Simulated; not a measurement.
# EuGeS4Li2, a composed functional: a self-consistent calculation at fixed positions

Program: an electronic-structure code (development build), plane waves with its own PAW datasets. The cell is a slab in vacuum. It was generated, and needn't be a real material.

## Input

Lengths are in Å, energies in eV and positions fractional. Keys for the starting density, mixing and convergence are left out.

```yaml
crystal:
  lattice:
    - [6.034093, 0.0, 0.0]
    - [-2.444369, 5.533411, 0.0]
    - [0.0, 0.0, 20.90468289]
  atoms:
    - { symbol: Eu, position: [0.717062, 0.266813, 0.53037317] }
    - { symbol: Ge, position: [0.467929, 0.586483, 0.41188093] }
    - { symbol: S, position: [0.428938, 0.213504, 0.40660746] }
    - { symbol: S, position: [0.073536, 0.550991, 0.42229359] }
    - { symbol: S, position: [0.638889, 0.748035, 0.4966713] }
    - { symbol: S, position: [0.204611, 0.174419, 0.56361049] }
    - { symbol: Li, position: [0.064959, 0.897485, 0.46694696] }
    - { symbol: Li, position: [0.392792, 0.632272, 0.59339254] }
kpoints:
  mp_grid: { grid: [3, 3, 1], shift: [0.5, 0.0, 0.0] }
magnetization:
  spin_polarized: false
scf:
  occupations: { method: gaussian, width: 0.2143 }
  lower_state_search: "off"
hamiltonian:
  pseudopotentials: { kind: paw }
  xc:
    exchange: { pbe: { weight: 1.0, kappa: 0.526, mu: 0.1533 } }
    correlation: pbe
efield:
  axis: 3
  dipole_correction: true
basis:
  ecutwfc: 420
```

## Result

- Free energy: -16894.0524 eV per cell, -2111.7566 eV per atom (its zero depends on the PAW datasets)
- Energy extrapolated to zero smearing: -16893.6318 eV per cell
- Valence electrons: 61
- k-points at the start of the run: 5
- Spin: not polarised

Electrons near each atom are the smooth valence density's integral over a sphere (radii in Å: Eu 1.40, Ge 1.40, S 1.32, Li 1.40). The spheres may overlap, only waves up to 11 Å⁻¹ are summed, and the values aren't ionic charges.

| Atom | Electrons |
|---|---|
| Eu 1 | 14.60 |
| Ge 2 | 13.26 |
| S 3 | 5.24 |
| S 4 | 5.21 |
| S 5 | 5.47 |
| S 6 | 5.15 |
| Li 7 | 2.85 |
| Li 8 | 2.44 |

Long-wave Fourier components of the smooth valence density, as its integral over the cell times exp(-iG·r), in electrons:

| h k l | d, Å | Re | Im |
|---|---|---|---|
| 0 0 1 | 20.905 | -55.0 | -7.08 |
| 0 0 2 | 10.452 | 39.4 | 10.8 |
| 0 0 3 | 6.968 | -19.7 | -9.41 |
| 0 1 0 | 5.533 | -12.7 | -7.16 |
| 1 0 0 | 5.519 | -15.9 | 3.15 |
| 0 1 1 | 5.349 | 15.8 | 13.4 |
| 0 1 -1 | 5.349 | 5.51 | 0.66 |
| 1 0 1 | 5.337 | 10.3 | 0.69 |
| 1 0 -1 | 5.337 | 16.9 | -9.67 |
| 0 0 4 | 5.226 | 2.26 | 3.55 |
| 1 -1 0 | 5.062 | 2.13 | 2.26 |
| 1 -1 1 | 4.920 | 0.63 | -5.21 |
| 1 -1 -1 | 4.920 | -2.58 | 1.97 |
| 0 1 2 | 4.890 | -15.0 | -17.2 |

This state isn't known to be the ground state.
